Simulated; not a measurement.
# F2Se2Ho2, PBE: a self-consistent calculation at fixed positions

Program: an electronic-structure code (development build), plane waves with its own PAW datasets. The cell is a known structure type with other elements put in, then strained and with its atoms displaced. It was generated, and needn't be a real material.

## Input

Lengths are in Å, energies in eV and positions fractional. Keys for the starting density, mixing and convergence are left out.

```yaml
crystal:
  lattice:
    - [3.85378, 0.01329, -0.009123]
    - [0.01329, 3.865581, 0.008699]
    - [-0.016525, 0.015756, 7.066162]
  atoms:
    - { symbol: F, position: [0.727843, 0.272565, 0.03522] }
    - { symbol: F, position: [0.283166, 0.717763, 0.019011] }
    - { symbol: Se, position: [0.22524, 0.220132, 0.614026] }
    - { symbol: Se, position: [0.734028, 0.754344, 0.336479] }
    - { symbol: Ho, position: [0.273654, 0.279167, 0.256088] }
    - { symbol: Ho, position: [0.779468, 0.733993, 0.807986] }
kpoints:
  mp_grid: { grid: [5, 5, 3], shift: [0.5, 0.0, 0.5] }
magnetization:
  spin_polarized: false
scf:
  occupations: { method: fermi_dirac }
  lower_state_search: "off"
hamiltonian:
  pseudopotentials: { kind: paw }
  xc: pbe
basis:
  ecutwfc: 420
```

## Result

- Free energy: -35197.6772 eV per cell, -5866.2795 eV per atom (its zero depends on the PAW datasets)
- Energy extrapolated to zero smearing: -35197.0033 eV per cell
- Valence electrons: 88
- k-points at the start of the run: 38
- Spin: not polarised

Electrons near each atom are the smooth valence density's integral over a sphere (radii in Å: F 0.96, Se 1.40, Ho 1.40). The spheres may overlap, only waves up to 11 Å⁻¹ are summed, and the values aren't ionic charges.

| Atom | Electrons |
|---|---|
| F 1 | 6.72 |
| F 2 | 6.71 |
| Se 3 | 15.15 |
| Se 4 | 15.18 |
| Ho 5 | 19.10 |
| Ho 6 | 18.82 |

Long-wave Fourier components of the smooth valence density, as the integral over the cell of the density times exp(-iG·r), in electrons:

| h k l | d, Å | Re | Im |
|---|---|---|---|
| 0 0 1 | 7.066 | 0.36 | -6.49 |
| 0 1 0 | 3.865 | -3.84 | 0.28 |
| 1 0 0 | 3.854 | -0.87 | 0.00 |
| 0 0 2 | 3.533 | -19.0 | 5.95 |
| 0 1 1 | 3.398 | -15.1 | 11.2 |
| 1 0 -1 | 3.390 | 7.92 | 1.13 |
| 0 1 -1 | 3.385 | 6.67 | 5.62 |
| 1 0 1 | 3.377 | -11.3 | 15.6 |
| 1 1 0 | 2.739 | -34.1 | 0.97 |
| 1 -1 0 | 2.720 | 35.3 | -1.53 |
| 0 1 2 | 2.614 | -24.9 | -4.84 |
| 1 0 -2 | 2.610 | 23.6 | -2.63 |
| 0 1 -2 | 2.602 | 28.0 | -0.74 |
| 1 0 2 | 2.598 | -25.2 | -3.67 |

This state isn't known to be the ground state. Spin polarisation was switched off, and a magnetic state may lie much lower.
